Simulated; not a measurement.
# NdRbO2, a composed functional: a self-consistent calculation at fixed positions

Program: an electronic-structure code (development build), plane waves with its own PAW datasets. The cell is strained, with displaced atoms. It was generated, and needn't be a real material.

## Input

Lengths are in Å, energies in eV and positions fractional. Keys for the starting density, mixing and convergence are left out.

```yaml
crystal:
  lattice:
    - [1.838634, 3.117198, -0.049527]
    - [-1.815298, 3.103725, 0.0127]
    - [-0.119417, -2.111786, 6.681366]
  atoms:
    - { symbol: Nd, position: [0.482355, 0.503315, 0.499643] }
    - { symbol: Rb, position: [0.018847, 0.974737, 0.994138] }
    - { symbol: O, position: [0.20485, 0.218579, 0.637661] }
    - { symbol: O, position: [0.755491, 0.78864, 0.346929] }
kpoints:
  mp_grid: { grid: [6, 6, 3], shift: [0.5, 0.5, 0.0] }
magnetization:
  spin_polarized: false
scf:
  occupations: { method: fermi_dirac }
  lower_state_search: "off"
hamiltonian:
  pseudopotentials: { kind: paw }
  xc: { exchange: rpbe, correlation: pbe }
basis:
  ecutwfc: 420
```

## Result

- Free energy: -11756.6485 eV per cell, -2939.1621 eV per atom (its zero depends on the PAW datasets)
- Energy extrapolated to zero smearing: -11756.3778 eV per cell
- Valence electrons: 35
- k-points at the start of the run: 54
- Spin: not polarised

Electrons near each atom are the smooth valence density's integral over a sphere (radii in Å: Nd 1.40, Rb 1.40, O 0.95). The spheres may overlap, only waves up to 11 Å⁻¹ are summed, and the values aren't ionic charges.

| Atom | Electrons |
|---|---|
| Nd 1 | 11.78 |
| Rb 2 | 7.50 |
| O 3 | 5.68 |
| O 4 | 5.66 |

Long-wave Fourier components of the smooth valence density, as its integral over the cell times exp(-iG·r), in electrons:

| h k l | d, Å | Re | Im |
|---|---|---|---|
| 0 0 1 | 6.666 | -11.4 | -0.11 |
| 0 0 2 | 3.333 | 9.62 | 0.13 |
| 0 1 0 | 3.113 | -0.51 | 0.79 |
| 1 0 0 | 3.104 | -1.03 | -1.08 |
| 1 1 -1 | 3.079 | 0.11 | -0.45 |
| 1 0 -1 | 3.043 | 2.73 | -0.55 |
| 0 1 -1 | 2.976 | 2.37 | 0.94 |
| 1 1 0 | 2.960 | 2.15 | -0.12 |
| 0 1 1 | 2.687 | 14.6 | 0.72 |
| 1 1 -2 | 2.655 | 14.1 | 0.39 |
| 1 0 1 | 2.630 | 14.6 | 1.32 |
| 1 0 -2 | 2.522 | 5.25 | -0.96 |
| 0 1 -2 | 2.442 | 4.87 | -0.43 |
| 1 1 1 | 2.442 | 4.65 | 0.77 |

This state isn't known to be the ground state.
